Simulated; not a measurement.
# O8Hf4, PBE: a self-consistent calculation at fixed positions

Program: an electronic-structure code (development build), plane waves with its own PAW datasets. The cell is disordered. It was generated, and needn't be a real material.

## Input

Lengths are in Å, energies in eV and positions fractional. Keys for the starting density, mixing and convergence are left out.

```yaml
crystal:
  lattice:
    - [5.784615, -0.884507, -1.633469]
    - [-0.104776, 5.09607, -1.374893]
    - [1.110325, 1.414373, 4.624429]
  atoms:
    - { symbol: O, position: [0.066961, 0.314904, 0.625017] }
    - { symbol: O, position: [0.801584, 0.679808, 0.599648] }
    - { symbol: O, position: [0.806362, 0.372837, 0.491616] }
    - { symbol: O, position: [0.329072, 0.66063, 0.631152] }
    - { symbol: Hf, position: [0.814594, 0.402091, 0.005261] }
    - { symbol: Hf, position: [0.058979, 0.93292, 0.906276] }
    - { symbol: Hf, position: [0.449335, 0.176637, 0.601171] }
    - { symbol: Hf, position: [0.327925, 0.485085, 0.088274] }
    - { symbol: O, position: [0.99079, 0.650612, 0.367962] }
    - { symbol: O, position: [0.663872, 0.852369, 0.811068] }
    - { symbol: O, position: [0.216262, 0.859564, 0.361986] }
    - { symbol: O, position: [0.548097, 0.057823, 0.159792] }
kpoints:
  mp_grid: { grid: [3, 4, 4], shift: [0.0, 0.0, 0.5] }
magnetization:
  spin_polarized: false
scf:
  occupations: { method: fermi_dirac }
  lower_state_search: "off"
hamiltonian:
  pseudopotentials: { kind: paw }
  xc: pbe
basis:
  ecutwfc: 420
```

## Result

- Free energy: -67407.2150 eV per cell, -5617.2679 eV per atom (its zero depends on the PAW datasets)
- Energy extrapolated to zero smearing: -67407.1020 eV per cell
- Valence electrons: 152
- k-points at the start of the run: 24
- Spin: not polarised

Electrons near each atom are the smooth valence density's integral over a sphere (radii in Å: O 0.95, Hf 1.40). The spheres may overlap, only waves up to 11 Å⁻¹ are summed, and the values aren't ionic charges.

| Atom | Electrons |
|---|---|
| O 1 | 5.47 |
| O 2 | 5.51 |
| O 3 | 5.55 |
| O 4 | 5.46 |
| Hf 5 | 23.82 |
| Hf 6 | 23.79 |
| Hf 7 | 23.75 |
| Hf 8 | 23.78 |
| O 9 | 5.50 |
| O 10 | 5.48 |
| O 11 | 5.51 |
| O 12 | 5.43 |

Long-wave Fourier components of the smooth valence density, as its integral over the cell times exp(-iG·r), in electrons:

| h k l | d, Å | Re | Im |
|---|---|---|---|
| 1 0 0 | 6.033 | 2.41 | -10.1 |
| 0 1 0 | 5.257 | -12.6 | -14.3 |
| 0 0 1 | 4.945 | 21.9 | 15.9 |
| 1 -1 0 | 4.147 | -7.09 | -28.0 |
| 1 0 -1 | 3.977 | 23.6 | 0.41 |
| 1 1 0 | 3.802 | 8.42 | 11.1 |
| 1 0 1 | 3.688 | 13.3 | 6.72 |
| 0 1 1 | 3.640 | -10.3 | 23.1 |
| 0 1 -1 | 3.565 | -15.2 | -16.0 |
| 1 -1 -1 | 3.292 | -1.02 | 0.91 |
| 1 -1 1 | 3.074 | 20.8 | 21.9 |
| 1 1 -1 | 3.064 | 25.6 | -0.75 |
| 2 0 0 | 3.017 | 0.99 | 23.4 |
| 1 1 1 | 2.967 | 34.7 | -10.4 |

This state isn't known to be the ground state.
